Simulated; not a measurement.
# H, PBE: a self-consistent calculation at fixed positions

Program: an electronic-structure code (development build), plane waves with its own PAW datasets. The system is an isolated atom, molecule or cluster in a periodic box.

## Input

Lengths are in Å, energies in eV and positions fractional. Keys for the starting density, mixing and convergence are left out.

```yaml
crystal:
  lattice:
    - [7.839294, 0.0, 0.0]
    - [0.0, 9.222806, 0.0]
    - [0.0, 0.0, 7.43001]
  atoms:
    - { symbol: H, position: [0.722868, 0.711107, 0.366175] }
kpoints:
  mp_grid: { grid: [1, 1, 1], shift: [0.0, 0.0, 0.0] }
magnetization:
  spin_polarized: false
scf:
  occupations: { method: fermi_dirac }
  lower_state_search: "off"
hamiltonian:
  pseudopotentials: { kind: paw }
  xc: pbe
basis:
  ecutwfc: 420
```

## Result

- Free energy: -12.6276 eV per cell, -12.6276 eV per atom (its zero depends on the PAW datasets)
- Energy extrapolated to zero smearing: -12.5583 eV per cell
- Valence electrons: 1
- k-points at the start of the run: 1
- Spin: not polarised

Electrons near each atom are the smooth valence density's integral over a sphere (radii in Å: H 0.66). The spheres may overlap, only waves up to 11 Å⁻¹ are summed, and the values aren't ionic charges.

| Atom | Electrons |
|---|---|
| H 1 | 0.42 |

Long-wave Fourier components of the smooth valence density, as its integral over the cell times exp(-iG·r), in electrons:

| h k l | d, Å | Re | Im |
|---|---|---|---|
| 0 1 0 | 9.223 | -0.22 | 0.90 |
| 1 0 0 | 7.839 | -0.15 | 0.89 |
| 0 0 1 | 7.430 | -0.59 | -0.66 |
| 1 1 0 | 5.973 | -0.77 | -0.34 |
| 1 -1 0 | 5.973 | 0.83 | -0.06 |
| 0 1 1 | 5.786 | 0.73 | -0.39 |
| 0 1 -1 | 5.786 | -0.46 | -0.68 |
| 1 0 1 | 5.393 | 0.68 | -0.43 |
| 1 0 -1 | 5.393 | -0.50 | -0.63 |
| 1 1 1 | 4.655 | 0.23 | 0.71 |
| 1 1 -1 | 4.655 | 0.69 | -0.31 |
| 1 -1 1 | 4.655 | -0.54 | -0.52 |
| 1 -1 -1 | 4.655 | -0.46 | 0.59 |
| 0 2 0 | 4.611 | -0.66 | -0.35 |

This state isn't known to be the ground state.
